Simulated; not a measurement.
# O2Cs2Fe2, PBEsol: a self-consistent calculation at fixed positions

Program: an electronic-structure code (development build), plane waves with its own PAW datasets. The cell is a known structure type with other elements put in, at an estimated volume. It was generated, and needn't be a real material.

## Input

Lengths are in Å, energies in eV and positions fractional. Keys for the starting density, mixing and convergence are left out.

```yaml
crystal:
  lattice:
    - [-5.12215077, 0.0, 0.0]
    - [0.0, 0.0, 5.94092859]
    - [0.0, 5.15538468, 2.9704643]
  atoms:
    - { symbol: O, position: [0.75, 0.1337, 0.7342] }
    - { symbol: O, position: [0.25, 0.8679, 0.2658] }
    - { symbol: Cs, position: [0.75, 0.6725, 0.655] }
    - { symbol: Cs, position: [0.25, 0.3275, 0.345] }
    - { symbol: Fe, position: [0.0, 0.0062, 0.0], spin: 4, spin_axis: [-0.44721, 0.77499, 0.44653] }
    - { symbol: Fe, position: [0.5, 0.0062, 0.0], spin: 4, spin_axis: [-0.44721, -0.77499, -0.44653] }
kpoints:
  mp_grid: { grid: [4, 4, 4], shift: [0.0, 0.0, 0.5] }
magnetization:
  noncollinear: true
  spin_orbit: false
scf:
  occupations: { method: fermi_dirac, width: 0.1325 }
hamiltonian:
  pseudopotentials: { kind: paw }
  xc: pbesol
basis:
  ecutwfc: 420
```

## Result

- Free energy: -21190.6882 eV per cell, -3531.7814 eV per atom (its zero depends on the PAW datasets)
- Energy extrapolated to zero smearing: -21190.5633 eV per cell
- Valence electrons: 62
- k-points at the start of the run: 18
- Spin: spinor wavefunctions
- Total spin moment of the cell: about (-4.9, 0.0, 0.0) μB

Electrons near each atom are the smooth valence density's integral over a sphere (radii in Å: O 0.95, Cs 1.40, Fe 1.40). The spheres may overlap, only waves up to 11 Å⁻¹ are summed, and the values aren't ionic charges. The spin moments are the program's own, under a smooth weight round each atom that overlaps its neighbours', so an atom can show some of a neighbour's spin and they needn't add up to the total.

| Atom | Electrons | Spin moment (x, y, z), μB |
|---|---|---|
| O 1 | 5.62 | -0.39, 0.00, 0.00 |
| O 2 | 5.62 | -0.39, 0.00, 0.00 |
| Cs 3 | 6.70 | 0.01, 0.00, 0.00 |
| Cs 4 | 6.70 | 0.01, 0.00, 0.00 |
| Fe 5 | 15.89 | -2.27, 1.06, 0.61 |
| Fe 6 | 15.89 | -2.27, -1.06, -0.61 |

Long-wave Fourier components of the smooth valence density, as its integral over the cell times exp(-iG·r), in electrons:

| h k l | d, Å | Re | Im |
|---|---|---|---|
| 0 0 1 | 5.155 | 20.2 | 0.00 |
| 0 1 0 | 5.148 | 30.0 | -1.14 |
| 0 1 1 | 5.148 | 30.0 | -1.14 |
| 1 0 1 | 3.634 | -16.7 | 0.00 |
| 1 0 -1 | 3.634 | 16.7 | 0.00 |
| 1 1 0 | 3.631 | 0.02 | -0.03 |
| 1 1 1 | 3.631 | -0.02 | 0.03 |
| 1 -1 0 | 3.631 | -0.02 | -0.03 |
| 1 -1 -1 | 3.631 | 0.02 | 0.03 |
| 0 1 -1 | 2.975 | 21.3 | -0.85 |
| 0 1 2 | 2.975 | 21.3 | -0.85 |
| 0 2 1 | 2.970 | 37.0 | -1.84 |
| 0 0 2 | 2.578 | 11.4 | 0.00 |
| 0 2 0 | 2.574 | 17.4 | -1.59 |

This state isn't known to be the ground state.
